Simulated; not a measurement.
# Sm6Sb2O6, r2SCAN: a self-consistent calculation at fixed positions

Program: an electronic-structure code (development build), plane waves with its own PAW datasets. The cell is strained, with displaced atoms. It was generated, and needn't be a real material.

## Input

Lengths are in Å, energies in eV and positions fractional. Keys for the starting density, mixing and convergence are left out.

```yaml
crystal:
  lattice:
    - [0.000267, 3.865712, 1.5e-05]
    - [6.525192, -1.932406, -0.000773]
    - [-0.99092, 1.932748, -10.274165]
  atoms:
    - { symbol: Sm, position: [0.095874, 0.778121, 0.55694] }
    - { symbol: Sm, position: [0.875849, 0.209028, 0.454365] }
    - { symbol: Sm, position: [0.345972, 0.871764, 0.198957] }
    - { symbol: Sm, position: [0.626724, 0.083107, 0.785788] }
    - { symbol: Sm, position: [0.862268, 0.659929, 0.901405] }
    - { symbol: Sm, position: [0.111688, 0.365271, 0.10881] }
    - { symbol: Sb, position: [0.378197, 0.453033, 0.684806] }
    - { symbol: Sb, position: [0.620575, 0.561271, 0.310898] }
    - { symbol: O, position: [0.31286, 0.027842, 0.402218] }
    - { symbol: O, position: [0.670537, 0.972031, 0.583766] }
    - { symbol: O, position: [0.342825, 0.676232, 0.010188] }
    - { symbol: O, position: [0.635815, 0.295272, 0.996166] }
    - { symbol: O, position: [0.953792, 0.067539, 0.199132] }
    - { symbol: O, position: [0.06947, 0.917351, 0.806837] }
kpoints:
  mp_grid: { grid: [5, 3, 2], shift: [0.0, 0.5, 0.5] }
magnetization:
  spin_polarized: false
scf:
  occupations: { method: fermi_dirac, width: 0.0315 }
  lower_state_search: standard
hamiltonian:
  pseudopotentials: { kind: paw }
  xc: r2scan
basis:
  ecutwfc: 500
```

## Result

- Free energy: -65951.6434 eV per cell, -4710.8317 eV per atom (its zero depends on the PAW datasets)
- Energy extrapolated to zero smearing: -65951.5935 eV per cell
- Valence electrons: 162
- k-points at the start of the run: 15
- Spin: not polarised

Electrons near each atom are the smooth valence density's integral over a sphere (radii in Å: Sm 1.40, Sb 1.40, O 0.95). The spheres may overlap, only waves up to 11 Å⁻¹ are summed, and the values aren't ionic charges.

| Atom | Electrons |
|---|---|
| Sm 1 | 13.75 |
| Sm 2 | 13.80 |
| Sm 3 | 13.86 |
| Sm 4 | 13.91 |
| Sm 5 | 14.02 |
| Sm 6 | 13.86 |
| Sb 7 | 13.29 |
| Sb 8 | 13.33 |
| O 9 | 5.74 |
| O 10 | 5.82 |
| O 11 | 5.79 |
| O 12 | 5.67 |
| O 13 | 5.69 |
| O 14 | 5.83 |

Long-wave Fourier components of the smooth valence density, as its integral over the cell times exp(-iG·r), in electrons:

| h k l | d, Å | Re | Im |
|---|---|---|---|
| 0 0 1 | 10.274 | -1.79 | -0.32 |
| 0 1 0 | 6.495 | 3.01 | 5.73 |
| 0 1 -1 | 5.745 | -10.3 | -0.40 |
| 0 1 1 | 5.267 | -15.8 | 5.07 |
| 0 0 2 | 5.137 | -5.22 | -4.05 |
| 0 1 -2 | 4.231 | -3.93 | -5.01 |
| 0 1 2 | 3.853 | -8.77 | 0.65 |
| 1 0 0 | 3.664 | 1.06 | 0.07 |
| 1 -1 1 | 3.664 | 5.68 | -0.22 |
| 1 0 1 | 3.629 | -8.74 | -3.58 |
| 1 -1 0 | 3.629 | -8.75 | 1.15 |
| 0 0 3 | 3.425 | -11.3 | 0.69 |
| 1 0 -1 | 3.297 | 7.58 | 0.09 |
| 1 -1 2 | 3.297 | 11.1 | 3.59 |

This state isn't known to be the ground state.
